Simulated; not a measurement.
# Ba2H2I2, a composed functional: a self-consistent calculation at fixed positions

Program: an electronic-structure code (development build), plane waves with its own PAW datasets. The cell matches entry 9009160 of the Crystallography Open Database, at 1.001 times its volume per atom.

## Input

Lengths are in Å, energies in eV and positions fractional. Keys for the starting density, mixing and convergence are left out.

```yaml
crystal:
  lattice:
    - [4.829793, 0.0, 0.0]
    - [0.0, 4.829793, 0.0]
    - [0.0, 0.0, 7.869922]
  atoms:
    - { symbol: Ba, position: [0.0, 0.5, 0.19] }
    - { symbol: Ba, position: [0.5, 0.0, 0.81] }
    - { symbol: H, position: [0.0, 0.0, 0.0] }
    - { symbol: H, position: [0.5, 0.5, 0.0] }
    - { symbol: I, position: [0.0, 0.5, 0.68] }
    - { symbol: I, position: [0.5, 0.0, 0.32] }
kpoints:
  mp_grid: { grid: [4, 4, 3], shift: [0.0, 0.0, 0.0] }
magnetization:
  spin_polarized: false
scf:
  occupations: { method: cold, width: 0.0313 }
  lower_state_search: "off"
hamiltonian:
  pseudopotentials: { kind: paw }
  xc: { exchange: { b88: 0.78, pbe: 0.22 }, correlation: pbe }
basis:
  ecutwfc: 420
```

## Result

- Free energy: -27035.3083 eV per cell, -4505.8847 eV per atom (its zero depends on the PAW datasets)
- Energy extrapolated to zero smearing: -27035.3083 eV per cell
- Valence electrons: 56
- k-points at the start of the run: 12
- Spin: not polarised

Electrons near each atom are the smooth valence density's integral over a sphere (radii in Å: Ba 1.40, H 0.66, I 1.40). The spheres may overlap, only waves up to 11 Å⁻¹ are summed, and the values aren't ionic charges.

| Atom | Electrons |
|---|---|
| Ba 1 | 7.31 |
| Ba 2 | 7.31 |
| H 3 | 0.61 |
| H 4 | 0.61 |
| I 5 | 15.15 |
| I 6 | 15.15 |

Long-wave Fourier components of the smooth valence density, as its integral over the cell times exp(-iG·r), in electrons:

| h k l | d, Å | Re | Im |
|---|---|---|---|
| 0 0 1 | 7.870 | -5.15 | 0.00 |
| 0 1 1 | 4.116 | 0.00 | -13.1 |
| 0 1 -1 | 4.116 | 0.00 | 13.1 |
| 1 0 1 | 4.116 | 0.00 | 13.1 |
| 1 0 -1 | 4.116 | 0.00 | -13.1 |
| 0 0 2 | 3.935 | -21.2 | 0.00 |
| 1 1 0 | 3.415 | -29.1 | 0.00 |
| 1 -1 0 | 3.415 | -29.1 | 0.00 |
| 1 1 1 | 3.133 | 7.95 | 0.00 |
| 1 1 -1 | 3.133 | 7.95 | 0.00 |
| 1 -1 1 | 3.133 | 7.95 | 0.00 |
| 1 -1 -1 | 3.133 | 7.95 | 0.00 |
| 0 1 2 | 3.051 | 0.00 | 20.7 |
| 0 1 -2 | 3.051 | 0.00 | -20.7 |

This state isn't known to be the ground state.
